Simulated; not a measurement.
# Se4Cr2Ag2, r2SCAN: a self-consistent calculation at fixed positions

Program: an electronic-structure code (development build), plane waves with its own PAW datasets. The cell is disordered. It was generated, and needn't be a real material.

## Input

Lengths are in Å, energies in eV and positions fractional. Keys for the starting density, mixing and convergence are left out.

```yaml
crystal:
  lattice:
    - [5.472491, 1.400568, -0.190635]
    - [-0.600586, 5.367456, -0.847095]
    - [-1.099129, -1.254074, 5.994437]
  atoms:
    - { symbol: Se, position: [0.667505, 0.003222, 0.078114] }
    - { symbol: Se, position: [0.330968, 0.914161, 0.274997] }
    - { symbol: Cr, position: [0.737504, 0.009172, 0.64867] }
    - { symbol: Cr, position: [0.03787, 0.56349, 0.909296] }
    - { symbol: Ag, position: [0.572292, 0.484054, 0.988134] }
    - { symbol: Ag, position: [0.266705, 0.853089, 0.693266] }
    - { symbol: Se, position: [0.986447, 0.257755, 0.44812] }
    - { symbol: Se, position: [0.330908, 0.414681, 0.307269] }
kpoints:
  mp_grid: { grid: [4, 4, 3], shift: [0.0, 0.5, 0.5] }
magnetization:
  spin_polarized: false
scf:
  occupations: { method: fermi_dirac, width: 0.0143 }
  lower_state_search: "off"
hamiltonian:
  pseudopotentials: { kind: paw }
  xc: r2scan
basis:
  ecutwfc: 500
```

## Result

- Free energy: -43876.8295 eV per cell, -5484.6037 eV per atom (its zero depends on the PAW datasets)
- Energy extrapolated to zero smearing: -43876.8256 eV per cell
- Valence electrons: 130
- k-points at the start of the run: 24
- Spin: not polarised

Electrons near each atom are the smooth valence density's integral over a sphere (radii in Å: Se 1.40, Cr 1.40, Ag 1.40). The spheres may overlap, only waves up to 11 Å⁻¹ are summed, and the values aren't ionic charges.

| Atom | Electrons |
|---|---|
| Se 1 | 14.95 |
| Se 2 | 15.01 |
| Cr 3 | 12.73 |
| Cr 4 | 12.75 |
| Ag 5 | 18.00 |
| Ag 6 | 17.95 |
| Se 7 | 14.93 |
| Se 8 | 14.94 |

Long-wave Fourier components of the smooth valence density, as its integral over the cell times exp(-iG·r), in electrons:

| h k l | d, Å | Re | Im |
|---|---|---|---|
| 0 0 1 | 5.733 | 5.83 | -4.87 |
| 1 0 0 | 5.456 | -12.4 | -11.1 |
| 0 1 0 | 5.154 | 7.51 | 1.28 |
| 0 1 -1 | 4.591 | -2.45 | 7.22 |
| 1 0 -1 | 4.478 | -8.42 | 4.26 |
| 1 1 -1 | 4.006 | -1.10 | 7.63 |
| 1 1 0 | 3.874 | 10.3 | 0.46 |
| 1 -1 0 | 3.631 | -19.5 | 16.1 |
| 1 0 1 | 3.577 | -26.0 | 29.1 |
| 0 1 1 | 3.358 | -32.4 | 14.4 |
| 1 -1 1 | 3.166 | 10.2 | -26.8 |
| 1 -1 -1 | 2.978 | -5.36 | -2.36 |
| 0 1 -2 | 2.910 | -31.3 | 18.6 |
| 1 1 -2 | 2.901 | -10.3 | 6.74 |

This state isn't known to be the ground state.
